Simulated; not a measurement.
# Rh4Al4Ti4, a composed functional: a self-consistent calculation at fixed positions

Program: an electronic-structure code (development build), plane waves with its own PAW datasets. The cell is a known structure type with other elements put in, at an estimated volume. It was generated, and needn't be a real material.

## Input

Lengths are in Å, energies in eV and positions fractional. Keys for the starting density, mixing and convergence are left out.

```yaml
crystal:
  lattice:
    - [6.230661, 0.0, 0.0]
    - [0.0, 7.111186, 0.0]
    - [0.0, 0.0, 3.718899]
  atoms:
    - { symbol: Rh, position: [0.142, 0.5609, 0.25] }
    - { symbol: Rh, position: [0.858, 0.4391, 0.75] }
    - { symbol: Rh, position: [0.642, 0.9391, 0.25] }
    - { symbol: Rh, position: [0.358, 0.0609, 0.75] }
    - { symbol: Al, position: [0.7651, 0.6229, 0.25] }
    - { symbol: Al, position: [0.2349, 0.3771, 0.75] }
    - { symbol: Al, position: [0.2651, 0.8771, 0.25] }
    - { symbol: Al, position: [0.7349, 0.1229, 0.75] }
    - { symbol: Ti, position: [0.0212, 0.1803, 0.25] }
    - { symbol: Ti, position: [0.9788, 0.8197, 0.75] }
    - { symbol: Ti, position: [0.5212, 0.3197, 0.25] }
    - { symbol: Ti, position: [0.4788, 0.6803, 0.75] }
kpoints:
  mp_grid: { grid: [3, 3, 5], shift: [0.0, 0.0, 0.5] }
magnetization:
  spin_polarized: false
scf:
  occupations: { method: fermi_dirac }
  lower_state_search: "off"
hamiltonian:
  pseudopotentials: { kind: paw }
  xc: { exchange: r2scan, correlation: pbe }
basis:
  ecutwfc: 500
```

## Result

- Free energy: -37843.1901 eV per cell, -3153.5992 eV per atom (its zero depends on the PAW datasets)
- Energy extrapolated to zero smearing: -37843.0256 eV per cell
- Valence electrons: 128
- k-points at the start of the run: 12
- Spin: not polarised

Electrons near each atom are the smooth valence density's integral over a sphere (radii in Å: Rh 1.40, Al 1.40, Ti 1.40). The spheres may overlap, only waves up to 11 Å⁻¹ are summed, and the values aren't ionic charges.

| Atom | Electrons |
|---|---|
| Rh 1 | 16.80 |
| Rh 2 | 16.80 |
| Rh 3 | 16.80 |
| Rh 4 | 16.80 |
| Al 5 | 3.13 |
| Al 6 | 3.13 |
| Al 7 | 3.13 |
| Al 8 | 3.13 |
| Ti 9 | 10.97 |
| Ti 10 | 10.97 |
| Ti 11 | 10.97 |
| Ti 12 | 10.97 |

Long-wave Fourier components of the smooth valence density, as its integral over the cell times exp(-iG·r), in electrons:

| h k l | d, Å | Re | Im |
|---|---|---|---|
| 1 1 0 | 4.686 | -16.9 | 0.00 |
| 1 -1 0 | 4.686 | -16.9 | 0.00 |
| 0 2 0 | 3.556 | 14.1 | 0.00 |
| 0 1 1 | 3.296 | -8.71 | 0.00 |
| 0 1 -1 | 3.296 | 8.71 | 0.00 |
| 2 0 0 | 3.115 | 16.8 | 0.00 |
| 1 2 0 | 3.088 | -24.3 | 0.00 |
| 1 -2 0 | 3.088 | 24.3 | 0.00 |
| 1 1 1 | 2.913 | 27.3 | 0.00 |
| 1 1 -1 | 2.913 | -27.3 | 0.00 |
| 1 -1 1 | 2.913 | 27.3 | 0.00 |
| 1 -1 -1 | 2.913 | -27.3 | 0.00 |
| 2 1 0 | 2.853 | 8.12 | 0.00 |
| 2 -1 0 | 2.853 | -8.12 | 0.00 |

This state isn't known to be the ground state.
